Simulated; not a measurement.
# ZnCa2N2, PBE: a self-consistent calculation at fixed positions

Program: an electronic-structure code (development build), plane waves with its own PAW datasets. The cell is strained, with displaced atoms. It was generated, and needn't be a real material.

## Input

Lengths are in Å, energies in eV and positions fractional. Keys for the starting density, mixing and convergence are left out.

```yaml
crystal:
  lattice:
    - [-0.026441, 3.590739, 0.021809]
    - [3.675076, -0.026441, -0.018439]
    - [1.856884, 1.743631, -6.474886]
  atoms:
    - { symbol: Zn, position: [0.041243, 0.01185, 0.990841] }
    - { symbol: Ca, position: [0.347282, 0.395349, 0.351216] }
    - { symbol: Ca, position: [0.668629, 0.671392, 0.708531] }
    - { symbol: "N", position: [0.135452, 0.166752, 0.686107] }
    - { symbol: "N", position: [0.879505, 0.825993, 0.294749] }
kpoints:
  mp_grid: { grid: [5, 5, 3], shift: [0.5, 0.0, 0.0] }
magnetization:
  spin_polarized: false
scf:
  occupations: { method: fermi_dirac, width: 0.0563 }
  lower_state_search: "off"
hamiltonian:
  pseudopotentials: { kind: paw }
  xc: pbe
basis:
  ecutwfc: 420
```

## Result

- Free energy: -7723.4746 eV per cell, -1544.6949 eV per atom (its zero depends on the PAW datasets)
- Energy extrapolated to zero smearing: -7723.4745 eV per cell
- Valence electrons: 42
- k-points at the start of the run: 38
- Spin: not polarised

Electrons near each atom are the smooth valence density's integral over a sphere (radii in Å: Zn 1.40, Ca 1.40, N 1.02). The spheres may overlap, only waves up to 11 Å⁻¹ are summed, and the values aren't ionic charges.

| Atom | Electrons |
|---|---|
| Zn 1 | 11.53 |
| Ca 2 | 8.71 |
| Ca 3 | 8.55 |
| N 4 | 4.75 |
| N 5 | 4.68 |

Long-wave Fourier components of the smooth valence density, as the integral over the cell of the density times exp(-iG·r), in electrons:

| h k l | d, Å | Re | Im |
|---|---|---|---|
| 0 0 1 | 6.476 | 0.36 | 1.75 |
| 0 1 1 | 3.544 | 9.65 | 2.37 |
| 0 1 0 | 3.526 | 4.83 | 1.07 |
| 1 0 0 | 3.470 | 7.49 | -2.29 |
| 1 0 1 | 3.449 | 5.84 | -0.13 |
| 0 0 2 | 3.238 | -4.31 | 3.02 |
| 0 1 2 | 2.812 | 11.0 | -6.46 |
| 0 1 -1 | 2.785 | 11.8 | -1.05 |
| 1 0 -1 | 2.777 | 12.2 | -0.43 |
| 1 0 2 | 2.744 | 11.1 | -5.92 |
| 1 -1 0 | 2.587 | 22.9 | -0.27 |
| 1 1 1 | 2.550 | 21.8 | -5.98 |
| 1 -1 -1 | 2.415 | 1.86 | -3.46 |
| 1 -1 1 | 2.389 | 1.35 | -0.78 |

This state isn't known to be the ground state.
